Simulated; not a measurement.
# Au2Y2K4, HSE06: a self-consistent calculation at fixed positions

Program: an electronic-structure code (development build), plane waves with its own PAW datasets. The cell is a known structure type with other elements put in, then strained and with its atoms displaced. It was generated, and needn't be a real material.

## Input

Lengths are in Å, energies in eV and positions fractional. Keys for the starting density, mixing and convergence are left out.

```yaml
crystal:
  lattice:
    - [5.065442, 3.847521, 0.021191]
    - [5.117141, -3.915942, 0.022232]
    - [-0.027366, 0.000869, -6.516694]
  atoms:
    - { symbol: Au, position: [0.552834, 0.476788, 0.986049] }
    - { symbol: Au, position: [0.510511, 0.510636, 0.513256] }
    - { symbol: "Y", position: [0.253925, 0.765133, 0.741537] }
    - { symbol: "Y", position: [0.768473, 0.240305, 0.255519] }
    - { symbol: K, position: [0.67008, 0.989437, 0.760858] }
    - { symbol: K, position: [0.292234, 0.045463, 0.246357] }
    - { symbol: K, position: [0.998072, 0.699238, 0.217684] }
    - { symbol: K, position: [0.039283, 0.293368, 0.763366] }
kpoints:
  mp_grid: { grid: [2, 2, 2], shift: [0, 0, 0] }
magnetization:
  spin_polarized: false
scf:
  occupations: { method: fermi_dirac }
hamiltonian:
  pseudopotentials: { kind: paw }
  xc: hse06
basis:
  ecutwfc: 420
```

## Result

The hybrid ran on the mesh above. Its free energy and density were then corrected to a 3×3×3 mesh, by adding the change that a PBE run showed between the two meshes.

- Free energy: -40156.6347 eV per cell, -5019.5793 eV per atom (its zero depends on the PAW datasets)
- Valence electrons: 96
- k-points at the start of the run: 8
- Spin: not polarised

Electrons near each atom are the smooth valence density's integral over a sphere (radii in Å: Au 1.40, Y 1.40, K 1.40). The spheres may overlap, only waves up to 11 Å⁻¹ are summed, and the values aren't ionic charges.

| Atom | Electrons |
|---|---|
| Au 1 | 17.96 |
| Au 2 | 17.98 |
| Y 3 | 8.99 |
| Y 4 | 9.03 |
| K 5 | 7.90 |
| K 6 | 7.90 |
| K 7 | 7.89 |
| K 8 | 7.90 |

Long-wave Fourier components of the smooth valence density, as its integral over the cell times exp(-iG·r), in electrons:

| h k l | d, Å | Re | Im |
|---|---|---|---|
| 0 0 1 | 6.516 | 2.07 | 3.03 |
| 0 1 0 | 6.213 | -22.0 | -3.08 |
| 1 0 0 | 6.134 | -22.9 | 4.21 |
| 1 1 0 | 5.091 | 34.5 | -6.00 |
| 0 1 -1 | 4.509 | 4.49 | -0.90 |
| 0 1 1 | 4.485 | -4.24 | -4.47 |
| 1 0 -1 | 4.478 | -1.29 | 9.27 |
| 1 0 1 | 4.455 | 6.05 | -0.79 |
| 1 1 -1 | 4.028 | -3.10 | -0.91 |
| 1 1 1 | 3.995 | -0.20 | 1.42 |
| 1 -1 0 | 3.881 | 9.45 | -6.07 |
| 1 -1 1 | 3.335 | -20.6 | -5.28 |
| 1 -1 -1 | 3.334 | 17.6 | -7.37 |
| 0 0 2 | 3.258 | -7.20 | -0.89 |

This state isn't known to be the ground state.
